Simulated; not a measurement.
# Os2O4, PBE: a self-consistent calculation at fixed positions

Program: an electronic-structure code (development build), plane waves with its own PAW datasets. The cell is a known structure type with other elements put in, at an estimated volume. It was generated, and needn't be a real material.

## Input

Lengths are in Å, energies in eV and positions fractional. Keys for the starting density, mixing and convergence are left out.

```yaml
crystal:
  lattice:
    - [4.500464, 0.0, 0.0]
    - [0.0, 4.500464, 0.0]
    - [0.0, 0.0, 3.112523]
  atoms:
    - { symbol: Os, position: [0.0, 0.0, 0.0], spin: 2, spin_axis: [-0.38803, 0.91787, -0.08329] }
    - { symbol: Os, position: [0.5, 0.5, 0.5], spin: 2, spin_axis: [0.37459, -0.92081, -0.10853] }
    - { symbol: O, position: [0.3058, 0.3058, 0.0] }
    - { symbol: O, position: [0.1942, 0.8058, 0.5] }
    - { symbol: O, position: [0.6942, 0.6942, 0.0] }
    - { symbol: O, position: [0.8058, 0.1942, 0.5] }
kpoints:
  mp_grid: { grid: [4, 4, 6], shift: [0.5, 0.5, 0.0] }
magnetization:
  noncollinear: true
  spin_orbit: false
scf:
  occupations: { method: fermi_dirac }
hamiltonian:
  pseudopotentials: { kind: paw }
  xc: pbe
basis:
  ecutwfc: 420
```

## Result

- Free energy: -25034.2530 eV per cell, -4172.3755 eV per atom (its zero depends on the PAW datasets)
- Energy extrapolated to zero smearing: -25034.1903 eV per cell
- Valence electrons: 56
- k-points at the start of the run: 12
- Spin: spinor wavefunctions, with every site's spin moment under 0.01 μB

Electrons near each atom are the smooth valence density's integral over a sphere (radii in Å: Os 1.40, O 0.95). The spheres may overlap, only waves up to 11 Å⁻¹ are summed, and the values aren't ionic charges.

| Atom | Electrons |
|---|---|
| Os 1 | 15.58 |
| Os 2 | 15.58 |
| O 3 | 5.81 |
| O 4 | 5.81 |
| O 5 | 5.81 |
| O 6 | 5.81 |

Long-wave Fourier components of the smooth valence density, as its integral over the cell times exp(-iG·r), in electrons:

| h k l | d, Å | Re | Im |
|---|---|---|---|
| 1 1 0 | 3.182 | 21.1 | 0.00 |
| 1 -1 0 | 3.182 | 21.1 | 0.00 |
| 0 1 1 | 2.560 | 9.65 | 0.00 |
| 0 1 -1 | 2.560 | 9.65 | 0.00 |
| 1 0 1 | 2.560 | 9.65 | 0.00 |
| 1 0 -1 | 2.560 | 9.65 | 0.00 |
| 0 2 0 | 2.250 | 2.04 | 0.00 |
| 2 0 0 | 2.250 | 2.04 | 0.00 |
| 1 1 1 | 2.225 | -12.0 | 0.00 |
| 1 1 -1 | 2.225 | -12.0 | 0.00 |
| 1 -1 1 | 2.225 | 12.0 | 0.00 |
| 1 -1 -1 | 2.225 | 12.0 | 0.00 |
| 1 2 0 | 2.013 | 7.46 | 0.00 |
| 1 -2 0 | 2.013 | -7.46 | 0.00 |

This state isn't known to be the ground state.
